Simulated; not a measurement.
# K2In2Te4, PBE: a self-consistent calculation at fixed positions

Program: an electronic-structure code (development build), plane waves with its own PAW datasets. The cell is strained, with displaced atoms. It was generated, and needn't be a real material.

## Input

Lengths are in Å, energies in eV and positions fractional. Keys for the starting density, mixing and convergence are left out.

```yaml
crystal:
  lattice:
    - [-4.274843, 4.295418, 3.5383]
    - [4.224426, -4.415262, 3.619937]
    - [4.0538, 4.194219, -3.67922]
  atoms:
    - { symbol: K, position: [0.172666, 0.161228, 0.950888] }
    - { symbol: K, position: [0.688114, 0.681021, 0.99482] }
    - { symbol: In, position: [0.748582, 0.230958, 0.488614] }
    - { symbol: In, position: [0.291138, 0.781641, 0.53897] }
    - { symbol: Te, position: [0.136914, 0.283927, 0.473884] }
    - { symbol: Te, position: [0.386288, 0.860619, 0.198749] }
    - { symbol: Te, position: [0.831603, 0.655152, 0.519363] }
    - { symbol: Te, position: [0.66057, 0.134139, 0.832911] }
kpoints:
  mp_grid: { grid: [4, 4, 3], shift: [0.0, 0.5, 0.5] }
magnetization:
  spin_polarized: false
scf:
  occupations: { method: cold, width: 0.1859 }
  lower_state_search: "off"
hamiltonian:
  pseudopotentials: { kind: paw }
  xc: pbe
basis:
  ecutwfc: 420
```

## Result

- Free energy: -42191.9311 eV per cell, -5273.9914 eV per atom (its zero depends on the PAW datasets)
- Energy extrapolated to zero smearing: -42191.9311 eV per cell
- Valence electrons: 108
- k-points at the start of the run: 24
- Spin: not polarised

Electrons near each atom are the smooth valence density's integral over a sphere (radii in Å: K 1.40, In 1.40, Te 1.40). The spheres may overlap, only waves up to 11 Å⁻¹ are summed, and the values aren't ionic charges.

| Atom | Electrons |
|---|---|
| K 1 | 7.88 |
| K 2 | 7.85 |
| In 3 | 11.93 |
| In 4 | 11.79 |
| Te 5 | 14.22 |
| Te 6 | 14.47 |
| Te 7 | 14.22 |
| Te 8 | 14.48 |

Long-wave Fourier components of the smooth valence density, as the integral over the cell of the density times exp(-iG·r), in electrons:

| h k l | d, Å | Re | Im |
|---|---|---|---|
| 1 -1 0 | 6.083 | -19.9 | 4.18 |
| 0 0 1 | 5.768 | -22.9 | 2.64 |
| 0 1 -1 | 5.561 | 1.45 | 0.73 |
| 1 0 -1 | 5.452 | -2.46 | -1.82 |
| 1 0 0 | 5.378 | -4.09 | 4.70 |
| 0 1 0 | 5.369 | 11.2 | -1.41 |
| 1 -1 1 | 4.239 | 12.2 | 1.46 |
| 1 -1 -1 | 4.135 | 5.92 | -0.51 |
| 1 1 -1 | 3.577 | 16.6 | -1.57 |
| 1 -2 1 | 3.428 | 28.6 | -7.71 |
| 2 -1 0 | 3.361 | 35.6 | -4.24 |
| 1 -2 0 | 3.355 | -35.3 | 7.84 |
| 2 -1 -1 | 3.352 | -29.6 | 1.85 |
| 0 1 -2 | 3.332 | -37.8 | -7.06 |

This state isn't known to be the ground state.
